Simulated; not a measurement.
# Ti2Se2, a composed functional: a self-consistent calculation at fixed positions

Program: an electronic-structure code (development build), plane waves with its own PAW datasets. The cell is a known structure type with other elements put in, then strained and with its atoms displaced. It was generated, and needn't be a real material.

## Input

Lengths are in Å, energies in eV and positions fractional. Keys for the starting density, mixing and convergence are left out.

```yaml
crystal:
  lattice:
    - [3.24495, 0.047702, 0.034175]
    - [-1.581164, 3.005854, 0.006479]
    - [0.0669, 0.05327, 6.595761]
  atoms:
    - { symbol: Ti, position: [0.335736, 0.685537, 0.277061] }
    - { symbol: Ti, position: [0.638923, 0.256779, 0.774252] }
    - { symbol: Se, position: [0.993816, 0.048686, 0.00858] }
    - { symbol: Se, position: [0.081518, 0.054258, 0.50172] }
kpoints:
  mp_grid: { grid: [4, 4, 2], shift: [0, 0, 0] }
magnetization:
  spin_polarized: false
scf:
  occupations: { method: fermi_dirac, width: 0.0746 }
hamiltonian:
  pseudopotentials: { kind: paw }
  xc:
    exchange: pbe
    correlation: pbe
    exx: [{ coeff: 0.199, omega: 1.179 }, { coeff: 0.139 }]
basis:
  ecutwfc: 420
```

## Result

The hybrid ran on the mesh above. Its free energy and density were then corrected to a 6×6×3 mesh, by adding the change that a PBE run showed between the two meshes.

- Free energy: -15941.2624 eV per cell, -3985.3156 eV per atom (its zero depends on the PAW datasets)
- Valence electrons: 56
- k-points at the start of the run: 20
- Spin: not polarised

Electrons near each atom are the smooth valence density's integral over a sphere (radii in Å: Ti 1.40, Se 1.40). The spheres may overlap, only waves up to 11 Å⁻¹ are summed, and the values aren't ionic charges.

| Atom | Electrons |
|---|---|
| Ti 1 | 11.19 |
| Ti 2 | 11.25 |
| Se 3 | 15.53 |
| Se 4 | 15.54 |

Long-wave Fourier components of the smooth valence density, as its integral over the cell times exp(-iG·r), in electrons:

| h k l | d, Å | Re | Im |
|---|---|---|---|
| 0 0 1 | 6.594 | -0.21 | -0.60 |
| 0 0 2 | 3.297 | 8.10 | 3.58 |
| 0 1 0 | 3.029 | 17.6 | -7.65 |
| 1 0 0 | 2.893 | 11.7 | -5.52 |
| 1 -1 0 | 2.826 | 11.0 | 2.73 |
| 0 1 1 | 2.768 | 13.3 | 0.22 |
| 0 1 -1 | 2.736 | -12.1 | -3.74 |
| 1 0 1 | 2.675 | -9.21 | 5.78 |
| 1 0 -1 | 2.625 | 11.4 | 8.33 |
| 1 -1 1 | 2.608 | 8.96 | 2.13 |
| 1 -1 -1 | 2.588 | -9.95 | 4.86 |
| 0 1 2 | 2.248 | 18.4 | -6.88 |
| 0 1 -2 | 2.213 | 18.9 | -3.12 |
| 1 0 2 | 2.203 | 22.2 | -6.43 |

This state isn't known to be the ground state.
